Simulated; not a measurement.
# Eu2O2I2, PBEsol +U with spin-orbit coupling: a self-consistent calculation at fixed positions

Program: an electronic-structure code (development build), plane waves with its own PAW datasets. The cell matches entry 1534199 of the Crystallography Open Database, at 0.993 times its volume per atom.

## Input

Lengths are in Å, energies in eV and positions fractional. Keys for the starting density, mixing and convergence are left out.

```yaml
crystal:
  lattice:
    - [3.984206, 0.0, 0.0]
    - [0.0, 3.984206, 0.0]
    - [0.0, 0.0, 9.165769]
  atoms:
    - { symbol: Eu, position: [0.0, 0.5, 0.12], spin: 7, spin_axis: [0.0, 0.0, 1.0] }
    - { symbol: Eu, position: [0.5, 0.0, 0.88], spin: 7, spin_axis: [0.0, 0.0, 1.0] }
    - { symbol: O, position: [0.0, 0.0, 0.0] }
    - { symbol: O, position: [0.5, 0.5, 0.0] }
    - { symbol: I, position: [0.0, 0.5, 0.675] }
    - { symbol: I, position: [0.5, 0.0, 0.325] }
kpoints:
  mp_grid: { grid: [5, 5, 2], shift: [0.0, 0.0, 0.5] }
magnetization:
  noncollinear: true
  spin_orbit: true
scf:
  occupations: { method: fermi_dirac, width: 0.0312 }
hamiltonian:
  pseudopotentials: { kind: paw_fr }
  xc: pbesol
  hubbard:
    projectors: all-electron-ortho-atomic
    sites: [{ species: Eu, l: f, u_eff: 4.12 }]
basis:
  ecutwfc: 420
```

## Result

- Free energy: -33347.0500 eV per cell, -5557.8417 eV per atom (its zero depends on the PAW datasets)
- Energy extrapolated to zero smearing: -33347.0462 eV per cell
- Valence electrons: 80
- k-points at the start of the run: 6
- Spin: spinor wavefunctions
- Total spin moment of the cell: about (0.0, 0.0, 12.0) μB

Electrons near each atom are the smooth valence density's integral over a sphere (radii in Å: Eu 1.40, O 0.95, I 1.40). The spheres may overlap, only waves up to 11 Å⁻¹ are summed, and the values aren't ionic charges. The spin moments are the program's own, under a smooth weight round each atom that overlaps its neighbours', so an atom can show some of a neighbour's spin and they needn't add up to the total.

| Atom | Electrons | Spin moment (x, y, z), μB |
|---|---|---|
| Eu 1 | 14.79 | 0.00, 0.00, 5.78 |
| Eu 2 | 14.79 | 0.00, 0.00, 5.78 |
| O 3 | 5.72 | 0.00, 0.00, 0.15 |
| O 4 | 5.72 | 0.00, 0.00, 0.15 |
| I 5 | 15.12 | 0.00, 0.00, -0.03 |
| I 6 | 15.12 | 0.00, 0.00, -0.03 |

Eigenvalues of the Hubbard occupation matrices (spin and orbital together):

- Eu 1 4f: 0.00 0.01 0.01 0.01 0.01 0.01 0.02 0.15 1.00 1.00 1.00 1.00 1.00 1.00
- Eu 2 4f: 0.00 0.01 0.01 0.01 0.01 0.01 0.02 0.15 1.00 1.00 1.00 1.00 1.00 1.00

Long-wave Fourier components of the smooth valence density, as its integral over the cell times exp(-iG·r), in electrons:

| h k l | d, Å | Re | Im |
|---|---|---|---|
| 0 0 1 | 9.166 | 20.1 | 0.00 |
| 0 0 2 | 4.583 | -3.17 | 0.00 |
| 0 1 1 | 3.654 | 0.00 | -5.81 |
| 0 1 -1 | 3.654 | 0.00 | 5.81 |
| 1 0 1 | 3.654 | 0.00 | 5.81 |
| 1 0 -1 | 3.654 | 0.00 | -5.81 |
| 0 0 3 | 3.055 | 17.0 | 0.00 |
| 0 1 2 | 3.007 | 0.00 | 35.5 |
| 0 1 -2 | 3.007 | 0.00 | -35.5 |
| 1 0 2 | 3.007 | 0.00 | -35.5 |
| 1 0 -2 | 3.007 | 0.00 | 35.5 |
| 1 1 0 | 2.817 | -28.4 | 0.00 |
| 1 -1 0 | 2.817 | -28.4 | 0.00 |
| 1 1 1 | 2.693 | 4.13 | 0.00 |

This state isn't known to be the ground state.
